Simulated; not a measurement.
# Ba3In2Cl2O5, a composed functional: a self-consistent calculation at fixed positions

Program: an electronic-structure code (development build), plane waves with its own PAW datasets. The cell is a slab in vacuum. It was generated, and needn't be a real material.

## Input

Lengths are in Å, energies in eV and positions fractional. Keys for the starting density, mixing and convergence are left out.

```yaml
crystal:
  lattice:
    - [4.446938, 0.0, 0.0]
    - [-0.079865, -4.294272, 0.0]
    - [0.0, 0.0, 27.58051526]
  atoms:
    - { symbol: Ba, position: [0.58237, 0.475252, 0.31052644] }
    - { symbol: Ba, position: [0.57472, 0.456388, 0.45953736] }
    - { symbol: Ba, position: [0.066178, 0.019681, 0.62713664] }
    - { symbol: In, position: [0.576033, 0.503682, 0.68946505] }
    - { symbol: In, position: [0.021893, 0.962106, 0.38864738] }
    - { symbol: Cl, position: [0.538446, 0.495503, 0.5851581] }
    - { symbol: Cl, position: [0.019625, 0.940121, 0.49404435] }
    - { symbol: O, position: [0.526677, 0.925038, 0.69010869] }
    - { symbol: O, position: [0.033107, 0.452442, 0.69181141] }
    - { symbol: O, position: [0.042294, 0.509154, 0.39570118] }
    - { symbol: O, position: [0.544223, 0.001424, 0.40272481] }
    - { symbol: O, position: [0.096398, 0.973069, 0.30818859] }
kpoints:
  mp_grid: { grid: [4, 4, 1], shift: [0.5, 0.0, 0.0] }
magnetization:
  spin_polarized: false
scf:
  occupations: { method: fermi_dirac }
  lower_state_search: "off"
hamiltonian:
  pseudopotentials: { kind: paw }
  xc: { exchange: { b88: 0.31, pbe: 0.69 }, correlation: pbesol }
efield:
  axis: 3
  dipole_correction: true
basis:
  ecutwfc: 420
```

## Result

- Free energy: -34152.0544 eV per cell, -2846.0045 eV per atom (its zero depends on the PAW datasets)
- Energy extrapolated to zero smearing: -34152.0537 eV per cell
- Valence electrons: 100
- k-points at the start of the run: 8
- Spin: not polarised

Electrons near each atom are the smooth valence density's integral over a sphere (radii in Å: Ba 1.40, In 1.40, Cl 1.28, O 0.95). The spheres may overlap, only waves up to 11 Å⁻¹ are summed, and the values aren't ionic charges.

| Atom | Electrons |
|---|---|
| Ba 1 | 7.28 |
| Ba 2 | 7.41 |
| Ba 3 | 7.38 |
| In 4 | 11.78 |
| In 5 | 11.61 |
| Cl 6 | 6.23 |
| Cl 7 | 6.25 |
| O 8 | 5.68 |
| O 9 | 5.58 |
| O 10 | 5.65 |
| O 11 | 5.61 |
| O 12 | 5.49 |

Long-wave Fourier components of the smooth valence density, as its integral over the cell times exp(-iG·r), in electrons:

| h k l | d, Å | Re | Im |
|---|---|---|---|
| 0 0 1 | 27.581 | -63.8 | 0.88 |
| 0 0 2 | 13.790 | -5.44 | 7.36 |
| 0 0 3 | 9.194 | 38.5 | -19.9 |
| 0 0 4 | 6.895 | -18.5 | 22.5 |
| 0 0 5 | 5.516 | -9.87 | -9.20 |
| 0 0 6 | 4.597 | 7.46 | -8.72 |
| 1 0 0 | 4.446 | 1.02 | 3.46 |
| 1 0 1 | 4.389 | -6.64 | -13.5 |
| 1 0 -1 | 4.389 | 0.18 | 9.61 |
| 0 1 0 | 4.294 | -0.66 | 3.20 |
| 0 1 1 | 4.243 | -1.61 | -14.3 |
| 0 1 -1 | 4.243 | -3.42 | 10.0 |
| 1 0 2 | 4.232 | 7.15 | 11.7 |
| 1 0 -2 | 4.232 | 3.29 | -12.4 |

This state isn't known to be the ground state.
